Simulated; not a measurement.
# F6CaPb, PBE: a self-consistent calculation at fixed positions

Program: an electronic-structure code (development build), plane waves with its own PAW datasets. The cell is a slab in vacuum. It was generated, and needn't be a real material.

## Input

Lengths are in Å, energies in eV and positions fractional. Keys for the starting density, mixing and convergence are left out.

```yaml
crystal:
  lattice:
    - [5.933123, 0.0, 0.0]
    - [2.989928, 5.118041, 0.0]
    - [0.0, 0.0, 20.55788419]
  atoms:
    - { symbol: F, position: [0.580752, 0.524076, 0.58378654] }
    - { symbol: F, position: [0.897083, 0.358868, 0.46945097] }
    - { symbol: F, position: [0.895467, 0.863721, 0.47287955] }
    - { symbol: F, position: [0.58454, 0.022351, 0.58416709] }
    - { symbol: F, position: [0.392283, 0.86152, 0.47099354] }
    - { symbol: F, position: [0.087157, 0.518642, 0.58653333] }
    - { symbol: Ca, position: [0.739891, 0.696922, 0.52946778] }
    - { symbol: Pb, position: [0.051219, 0.04168, 0.41346667] }
kpoints:
  mp_grid: { grid: [4, 4, 1], shift: [0.0, 0.0, 0.0] }
magnetization:
  spin_polarized: false
scf:
  occupations: { method: gaussian, width: 0.0435 }
  lower_state_search: "off"
hamiltonian:
  pseudopotentials: { kind: paw }
  xc: pbe
efield:
  axis: 3
  dipole_correction: true
basis:
  ecutwfc: 420
```

## Result

- Free energy: -18570.8323 eV per cell, -2321.3540 eV per atom (its zero depends on the PAW datasets)
- Energy extrapolated to zero smearing: -18570.8148 eV per cell
- Valence electrons: 66
- k-points at the start of the run: 10
- Spin: not polarised

Electrons near each atom are the smooth valence density's integral over a sphere (radii in Å: F 0.96, Ca 1.40, Pb 1.40). The spheres may overlap, only waves up to 11 Å⁻¹ are summed, and the values aren't ionic charges.

| Atom | Electrons |
|---|---|
| F 1 | 6.46 |
| F 2 | 6.75 |
| F 3 | 6.73 |
| F 4 | 6.48 |
| F 5 | 6.70 |
| F 6 | 6.44 |
| Ca 7 | 9.19 |
| Pb 8 | 12.13 |

Long-wave Fourier components of the smooth valence density, as its integral over the cell times exp(-iG·r), in electrons:

| h k l | d, Å | Re | Im |
|---|---|---|---|
| 0 0 1 | 20.558 | -60.0 | 1.75 |
| 0 0 2 | 10.279 | 44.0 | -2.73 |
| 0 0 3 | 6.853 | -23.3 | 2.20 |
| 1 1 0 | 5.143 | -3.20 | -11.4 |
| 0 0 4 | 5.139 | 3.94 | 0.27 |
| 1 0 0 | 5.123 | 9.25 | 11.2 |
| 0 1 0 | 5.118 | 5.83 | 10.2 |
| 1 1 1 | 4.989 | -2.28 | 2.35 |
| 1 1 -1 | 4.989 | 9.60 | 19.3 |
| 1 0 1 | 4.971 | -12.2 | -20.1 |
| 1 0 -1 | 4.971 | -4.40 | -1.96 |
| 0 1 1 | 4.966 | -7.46 | -20.0 |
| 0 1 -1 | 4.966 | -2.79 | -0.50 |
| 1 1 2 | 4.600 | 5.31 | 5.04 |

This state isn't known to be the ground state.
